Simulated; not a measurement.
# Ta4Ni2, a composed functional: a self-consistent calculation at fixed positions

Program: an electronic-structure code (development build), plane waves with its own PAW datasets. The cell is strained, with displaced atoms. It was generated, and needn't be a real material.

## Input

Lengths are in Å, energies in eV and positions fractional. Keys for the starting density, mixing and convergence are left out.

```yaml
crystal:
  lattice:
    - [-0.068431, 0.01121, 4.806578]
    - [3.018299, -3.062349, 2.352514]
    - [3.109704, 3.085322, -2.43977]
  atoms:
    - { symbol: Ta, position: [0.620014, 0.525554, 0.815015] }
    - { symbol: Ta, position: [0.178093, 0.168518, 0.526042] }
    - { symbol: Ta, position: [0.331189, 0.48574, 0.196291] }
    - { symbol: Ta, position: [0.878809, 0.812197, 0.522306] }
    - { symbol: Ni, position: [0.254706, 0.018615, 0.999076] }
    - { symbol: Ni, position: [0.777325, 0.011046, 0.050411] }
kpoints:
  mp_grid: { grid: [5, 4, 4], shift: [0.5, 0.0, 0.0] }
magnetization:
  spin_polarized: false
scf:
  occupations: { method: gaussian, width: 0.0392 }
  lower_state_search: "off"
hamiltonian:
  pseudopotentials: { kind: paw }
  xc: { exchange: { b88: 0.18, pbe: 0.82 }, correlation: lda }
basis:
  ecutwfc: 420
```

## Result

- Free energy: -51837.4466 eV per cell, -8639.5744 eV per atom (its zero depends on the PAW datasets)
- Energy extrapolated to zero smearing: -51837.4448 eV per cell
- Valence electrons: 88
- k-points at the start of the run: 42
- Spin: not polarised

Electrons near each atom are the smooth valence density's integral over a sphere (radii in Å: Ta 1.40, Ni 1.38). The spheres may overlap, only waves up to 11 Å⁻¹ are summed, and the values aren't ionic charges.

| Atom | Electrons |
|---|---|
| Ta 1 | 11.42 |
| Ta 2 | 11.46 |
| Ta 3 | 11.42 |
| Ta 4 | 11.45 |
| Ni 5 | 18.48 |
| Ni 6 | 18.41 |

Long-wave Fourier components of the smooth valence density, as its integral over the cell times exp(-iG·r), in electrons:

| h k l | d, Å | Re | Im |
|---|---|---|---|
| 0 0 1 | 4.360 | 18.9 | -2.21 |
| 0 1 0 | 4.327 | 20.8 | -1.76 |
| 1 0 -1 | 3.834 | -4.40 | 1.77 |
| 1 0 0 | 3.797 | 1.65 | -3.59 |
| 1 1 -1 | 3.780 | -5.89 | -1.21 |
| 1 1 0 | 3.729 | 2.12 | 1.67 |
| 0 1 -1 | 3.079 | 17.9 | 0.42 |
| 0 1 1 | 3.063 | 14.3 | -5.77 |
| 1 0 -2 | 2.412 | 9.29 | 1.60 |
| 1 -1 -1 | 2.405 | -14.8 | -0.24 |
| 2 1 -1 | 2.402 | -5.27 | 4.88 |
| 1 1 -2 | 2.402 | -19.8 | -3.31 |
| 1 -1 0 | 2.400 | 18.2 | -0.95 |
| 1 0 1 | 2.384 | -8.89 | -0.67 |

This state isn't known to be the ground state.
